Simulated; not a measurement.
# P, PBE: a self-consistent calculation at fixed positions

Program: an electronic-structure code (development build), plane waves with its own PAW datasets. The system is an isolated atom, molecule or cluster in a periodic box.

## Input

Lengths are in Å, energies in eV and positions fractional. Keys for the starting density, mixing and convergence are left out.

```yaml
crystal:
  lattice:
    - [7.118985, 0.0, 0.0]
    - [0.0, 7.118985, 0.0]
    - [0.0, 0.0, 7.118985]
  atoms:
    - { symbol: P, position: [0.5, 0.5, 0.5], spin: 3.0 }
kpoints:
  mp_grid: { grid: [1, 1, 1], shift: [0.0, 0.0, 0.0] }
magnetization:
  spin_polarized: true
scf:
  occupations: { method: fermi_dirac, width: 0.0533 }
hamiltonian:
  pseudopotentials: { kind: paw }
  xc: pbe
basis:
  ecutwfc: 420
```

## Result

- Free energy: -752.1675 eV per cell, -752.1675 eV per atom (its zero depends on the PAW datasets)
- Energy extrapolated to zero smearing: -752.1675 eV per cell
- Valence electrons: 5
- k-points at the start of the run: 1
- Spin: collinear
- Total spin moment of the cell: about 3.0 μB

Electrons near each atom are the smooth valence density's integral over a sphere (radii in Å: P 1.39). The spheres may overlap, only waves up to 11 Å⁻¹ are summed, and the values aren't ionic charges. The spin moments are the program's own, from other spheres that don't overlap.

| Atom | Electrons | Spin moment, μB |
|---|---|---|
| P 1 | 3.74 | 2.99 |

Long-wave Fourier components of the smooth valence density, as its integral over the cell times exp(-iG·r), in electrons:

| h k l | d, Å | Re | Im |
|---|---|---|---|
| 0 0 1 | 7.119 | -4.10 | 0.00 |
| 0 1 0 | 7.119 | -4.10 | 0.00 |
| 1 0 0 | 7.119 | -4.10 | 0.00 |
| 0 1 1 | 5.034 | 3.37 | 0.00 |
| 0 1 -1 | 5.034 | 3.37 | 0.00 |
| 1 0 1 | 5.034 | 3.37 | 0.00 |
| 1 0 -1 | 5.034 | 3.37 | 0.00 |
| 1 1 0 | 5.034 | 3.37 | 0.00 |
| 1 -1 0 | 5.034 | 3.37 | 0.00 |
| 1 1 1 | 4.110 | -2.78 | 0.00 |
| 1 1 -1 | 4.110 | -2.78 | 0.00 |
| 1 -1 1 | 4.110 | -2.78 | 0.00 |
| 1 -1 -1 | 4.110 | -2.78 | 0.00 |
| 0 0 2 | 3.559 | 2.29 | 0.00 |

This state isn't known to be the ground state.
